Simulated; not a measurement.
# Dy2N2, PBE +U: a self-consistent calculation at fixed positions

Program: an electronic-structure code (development build), plane waves with its own PAW datasets. The cell is a known structure type with other elements put in, at an estimated volume. It was generated, and needn't be a real material.

## Input

Lengths are in Å, energies in eV and positions fractional. Keys for the starting density, mixing and convergence are left out.

```yaml
crystal:
  lattice:
    - [4.8786526, 2.4393263, 2.4393263]
    - [2.4393263, 4.8786526, 2.4393263]
    - [2.4393263, 2.4393263, 4.8786526]
  symmetry: { detect: false, time_reversal: true }
  atoms:
    - { symbol: Dy, position: [0.0, 0.0, 0.0], spin: 5.0 }
    - { symbol: Dy, position: [0.5, 0.5, 0.5], spin: 5.0 }
    - { symbol: "N", position: [0.25, 0.25, 0.25] }
    - { symbol: "N", position: [0.75, 0.75, 0.75] }
kpoints:
  mp_grid: { grid: [6, 6, 6], shift: [0.5, 0.5, 0.5] }
magnetization:
  spin_polarized: true
scf:
  occupations: { method: fermi_dirac, width: 0.011 }
hamiltonian:
  pseudopotentials: { kind: paw }
  xc: pbe
  hubbard:
    projectors: all-electron-ortho-atomic
    sites: [{ species: Dy, l: f, u_eff: 6.72 }]
basis:
  ecutwfc: 420
```

## Result

- Free energy: -21983.8845 eV per cell, -5495.9711 eV per atom (its zero depends on the PAW datasets)
- Energy extrapolated to zero smearing: -21983.8843 eV per cell
- Valence electrons: 50
- k-points at the start of the run: 108
- Spin: collinear
- Total spin moment of the cell: about 10.0 μB

Electrons near each atom are the smooth valence density's integral over a sphere (radii in Å: Dy 1.40, N 1.02). The spheres may overlap, only waves up to 11 Å⁻¹ are summed, and the values aren't ionic charges. The spin moments are the program's own, from other spheres that don't overlap.

| Atom | Electrons | Spin moment, μB |
|---|---|---|
| Dy 1 | 17.90 | 4.97 |
| Dy 2 | 17.90 | 4.97 |
| N 3 | 4.84 | -0.08 |
| N 4 | 4.84 | -0.08 |

Long-wave Fourier components of the smooth valence density, as its integral over the cell times exp(-iG·r), in electrons:

| h k l | d, Å | Re | Im |
|---|---|---|---|
| 0 1 1 | 2.817 | 17.3 | 0.00 |
| 1 0 1 | 2.817 | 17.3 | 0.00 |
| 1 1 0 | 2.817 | 17.3 | 0.00 |
| 2 2 2 | 2.817 | 17.3 | 0.00 |
| 1 1 2 | 2.439 | 26.8 | 0.00 |
| 1 2 1 | 2.439 | 26.8 | 0.00 |
| 2 1 1 | 2.439 | 26.8 | 0.00 |
| 1 2 2 | 2.239 | -0.03 | 0.00 |
| 2 2 1 | 2.239 | 0.03 | 0.00 |
| 3 3 2 | 1.725 | 16.7 | 0.00 |
| 0 1 -1 | 1.725 | 16.7 | 0.00 |
| 1 0 -1 | 1.725 | 16.7 | 0.00 |
| 1 -1 0 | 1.725 | 16.7 | 0.00 |
| 2 3 3 | 1.725 | 16.7 | 0.00 |

This state isn't known to be the ground state. An open f shell has many self-consistent states, and a run often ends in a higher one.
